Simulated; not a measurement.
# Li2Yb2F8, r2SCAN: a self-consistent calculation at fixed positions

Program: an electronic-structure code (development build), plane waves with its own PAW datasets. The cell matches entry 4344179 of the Crystallography Open Database, at 1.024 times its volume per atom.

## Input

Lengths are in Å, energies in eV and positions fractional. Keys for the starting density, mixing and convergence are left out.

```yaml
crystal:
  lattice:
    - [-2.58753841, 2.58753841, 5.33687672]
    - [2.58753841, -2.58753841, 5.33687672]
    - [2.58753841, 2.58753841, -5.33687672]
  atoms:
    - { symbol: Li, position: [0.375, 0.125, 0.25] }
    - { symbol: Li, position: [0.625, 0.875, 0.75] }
    - { symbol: Yb, position: [0.875, 0.625, 0.25] }
    - { symbol: Yb, position: [0.125, 0.375, 0.75] }
    - { symbol: F, position: [0.8725, 0.673, 0.6327] }
    - { symbol: F, position: [0.173, 0.0403, 0.8005] }
    - { symbol: F, position: [0.5403, 0.2398, 0.8673] }
    - { symbol: F, position: [0.7398, 0.3725, 0.6995] }
    - { symbol: F, position: [0.1275, 0.327, 0.3673] }
    - { symbol: F, position: [0.827, 0.9597, 0.1995] }
    - { symbol: F, position: [0.4597, 0.7602, 0.1327] }
    - { symbol: F, position: [0.2602, 0.6275, 0.3005] }
kpoints:
  mp_grid: { grid: [4, 4, 5], shift: [0.0, 0.0, 0.0] }
magnetization:
  spin_polarized: false
scf:
  occupations: { method: fermi_dirac, width: 0.0447 }
  lower_state_search: standard
hamiltonian:
  pseudopotentials: { kind: paw }
  xc: r2scan
basis:
  ecutwfc: 500
```

## Result

- Free energy: -34521.1876 eV per cell, -2876.7656 eV per atom (its zero depends on the PAW datasets)
- Energy extrapolated to zero smearing: -34521.0791 eV per cell
- Valence electrons: 110
- k-points at the start of the run: 42
- Spin: not polarised

Electrons near each atom are the smooth valence density's integral over a sphere (radii in Å: Li 1.40, Yb 1.40, F 0.96). The spheres may overlap, only waves up to 11 Å⁻¹ are summed, and the values aren't ionic charges.

| Atom | Electrons |
|---|---|
| Li 1 | 3.65 |
| Li 2 | 3.65 |
| Yb 3 | 21.93 |
| Yb 4 | 21.93 |
| F 5 | 6.77 |
| F 6 | 6.77 |
| F 7 | 6.77 |
| F 8 | 6.77 |
| F 9 | 6.77 |
| F 10 | 6.77 |
| F 11 | 6.77 |
| F 12 | 6.77 |

Long-wave Fourier components of the smooth valence density, as the integral over the cell of the density times exp(-iG·r), in electrons:

| h k l | d, Å | Re | Im |
|---|---|---|---|
| 0 1 0 | 4.657 | -26.3 | 0.00 |
| 0 1 -1 | 4.657 | -26.3 | 0.00 |
| 1 0 0 | 4.657 | 26.3 | 0.00 |
| 1 0 -1 | 4.657 | -26.3 | 0.00 |
| 0 2 -1 | 3.018 | 33.9 | 0.00 |
| 1 1 0 | 3.018 | -33.9 | 0.00 |
| 1 1 -2 | 3.018 | 33.9 | 0.00 |
| 2 0 -1 | 3.018 | -33.9 | 0.00 |
| 1 2 -1 | 2.932 | 8.89 | 0.00 |
| 1 2 -2 | 2.932 | -8.89 | 0.00 |
| 2 1 -2 | 2.932 | 8.89 | 0.00 |
| 2 1 -1 | 2.932 | 8.89 | 0.00 |
| 2 2 -2 | 2.668 | -14.8 | 0.00 |
| 1 -1 -1 | 2.587 | 4.55 | 0.00 |

This state isn't known to be the ground state.
